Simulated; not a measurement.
# Ge2Lu2Au2, PBE with spin-orbit coupling: a self-consistent calculation at fixed positions

Program: an electronic-structure code (development build), plane waves with its own PAW datasets. The cell is strained, with displaced atoms. It was generated, and needn't be a real material.

## Input

Lengths are in Å, energies in eV and positions fractional. Keys for the starting density, mixing and convergence are left out.

```yaml
crystal:
  lattice:
    - [4.468399, -0.064101, 0.07473]
    - [-2.289713, 3.842725, -0.051033]
    - [0.121442, -0.025648, 7.210757]
  atoms:
    - { symbol: Ge, position: [0.347744, 0.67803, 0.291006] }
    - { symbol: Ge, position: [0.655758, 0.330468, 0.786576] }
    - { symbol: Lu, position: [0.995575, 0.002287, 0.99275] }
    - { symbol: Lu, position: [0.008952, 0.996511, 0.495344] }
    - { symbol: Au, position: [0.345263, 0.681474, 0.701808] }
    - { symbol: Au, position: [0.672253, 0.341999, 0.194626] }
kpoints:
  mp_grid: { grid: [5, 5, 3], shift: [0.0, 0.0, 0.0] }
magnetization:
  noncollinear: true
  spin_orbit: true
scf:
  occupations: { method: fermi_dirac }
hamiltonian:
  pseudopotentials: { kind: paw_fr }
  xc: pbe
basis:
  ecutwfc: 420
```

## Result

- Free energy: -64467.4471 eV per cell, -10744.5745 eV per atom (its zero depends on the PAW datasets)
- Energy extrapolated to zero smearing: -64467.4283 eV per cell
- Valence electrons: 116
- k-points at the start of the run: 38
- Spin: spinor wavefunctions, with every site's spin moment under 0.01 μB

Electrons near each atom are the smooth valence density's integral over a sphere (radii in Å: Ge 1.40, Lu 1.40, Au 1.40). The spheres may overlap, only waves up to 11 Å⁻¹ are summed, and the values aren't ionic charges.

| Atom | Electrons |
|---|---|
| Ge 1 | 13.05 |
| Ge 2 | 13.08 |
| Lu 3 | 22.84 |
| Lu 4 | 22.83 |
| Au 5 | 18.02 |
| Au 6 | 18.00 |

Long-wave Fourier components of the smooth valence density, as the integral over the cell of the density times exp(-iG·r), in electrons:

| h k l | d, Å | Re | Im |
|---|---|---|---|
| 0 0 1 | 7.208 | 0.38 | 0.70 |
| 1 -1 0 | 3.901 | 14.5 | -1.14 |
| 0 1 0 | 3.809 | 15.1 | 1.42 |
| 1 0 0 | 3.805 | 11.8 | 0.38 |
| 0 0 2 | 3.604 | -2.54 | -3.47 |
| 1 -1 1 | 3.479 | -3.60 | -9.50 |
| 1 0 1 | 3.401 | 4.66 | 12.0 |
| 1 -1 -1 | 3.385 | 3.62 | -9.45 |
| 0 1 -1 | 3.377 | 2.71 | -13.6 |
| 0 1 1 | 3.359 | -4.27 | -11.0 |
| 1 0 -1 | 3.330 | -3.88 | 13.4 |
| 1 -1 2 | 2.691 | 46.6 | 4.10 |
| 1 0 2 | 2.650 | 50.4 | 3.24 |
| 0 1 -2 | 2.626 | 47.1 | -5.41 |

This state isn't known to be the ground state.
